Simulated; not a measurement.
# V4Y2, LDA: a self-consistent calculation at fixed positions

Program: an electronic-structure code (development build), plane waves with its own PAW datasets. The cell is a known structure type with other elements put in, at an estimated volume. It was generated, and needn't be a real material.

## Input

Lengths are in Å, energies in eV and positions fractional. Keys for the starting density, mixing and convergence are left out.

```yaml
crystal:
  lattice:
    - [3.97517938, 0.0, 0.0]
    - [-3.97518037, 6.88521415, 0.0]
    - [0.0, 0.0, 3.87525824]
  atoms:
    - { symbol: V, position: [0.3333, 0.33335, 0.5], spin: 2, spin_axis: [0.0, 0.0, 1.0] }
    - { symbol: V, position: [0.3333, 0.83335, 0.5], spin: 2, spin_axis: [0.0, 0.0, 1.0] }
    - { symbol: V, position: [0.6666, 0.16665, 0.5], spin: 2, spin_axis: [0.0, 0.0, 1.0] }
    - { symbol: V, position: [0.6666, 0.66665, 0.5], spin: 2, spin_axis: [0.0, 0.0, 1.0] }
    - { symbol: "Y", position: [0.0, 0.0, 0.0] }
    - { symbol: "Y", position: [0.0, 0.5, 0.0] }
kpoints:
  mp_grid: { grid: [5, 3, 5], shift: [0.5, 0.0, 0.0] }
magnetization:
  noncollinear: true
  spin_orbit: false
scf:
  occupations: { method: fermi_dirac, width: 0.1031 }
hamiltonian:
  pseudopotentials: { kind: paw }
  xc: lda
basis:
  ecutwfc: 420
```

## Result

- Free energy: -18929.5987 eV per cell, -3154.9331 eV per atom (its zero depends on the PAW datasets)
- Energy extrapolated to zero smearing: -18929.4972 eV per cell
- Valence electrons: 74
- k-points at the start of the run: 24
- Spin: spinor wavefunctions, with every site's spin moment under 0.01 μB

Electrons near each atom are the smooth valence density's integral over a sphere (radii in Å: V 1.40, Y 1.40). The spheres may overlap, only waves up to 11 Å⁻¹ are summed, and the values aren't ionic charges.

| Atom | Electrons |
|---|---|
| V 1 | 12.66 |
| V 2 | 12.66 |
| V 3 | 12.66 |
| V 4 | 12.66 |
| Y 5 | 9.12 |
| Y 6 | 9.12 |

Long-wave Fourier components of the smooth valence density, as its integral over the cell times exp(-iG·r), in electrons:

| h k l | d, Å | Re | Im |
|---|---|---|---|
| 0 0 1 | 3.875 | -25.6 | 0.00 |
| 0 2 0 | 3.443 | -6.14 | 0.00 |
| 1 -2 0 | 3.443 | -6.14 | -0.01 |
| 1 0 0 | 3.443 | -6.15 | -0.01 |
| 0 2 1 | 2.574 | 23.5 | 0.00 |
| 0 2 -1 | 2.574 | 23.5 | 0.00 |
| 1 -2 1 | 2.574 | 23.5 | 0.00 |
| 1 -2 -1 | 2.574 | 23.5 | 0.00 |
| 1 0 1 | 2.574 | 23.5 | 0.00 |
| 1 0 -1 | 2.574 | 23.5 | 0.00 |
| 1 2 0 | 1.988 | 28.1 | 0.01 |
| 1 -4 0 | 1.988 | 28.1 | 0.01 |
| 2 -2 0 | 1.988 | 28.1 | 0.01 |
| 0 0 2 | 1.938 | 27.8 | 0.00 |

This state isn't known to be the ground state.
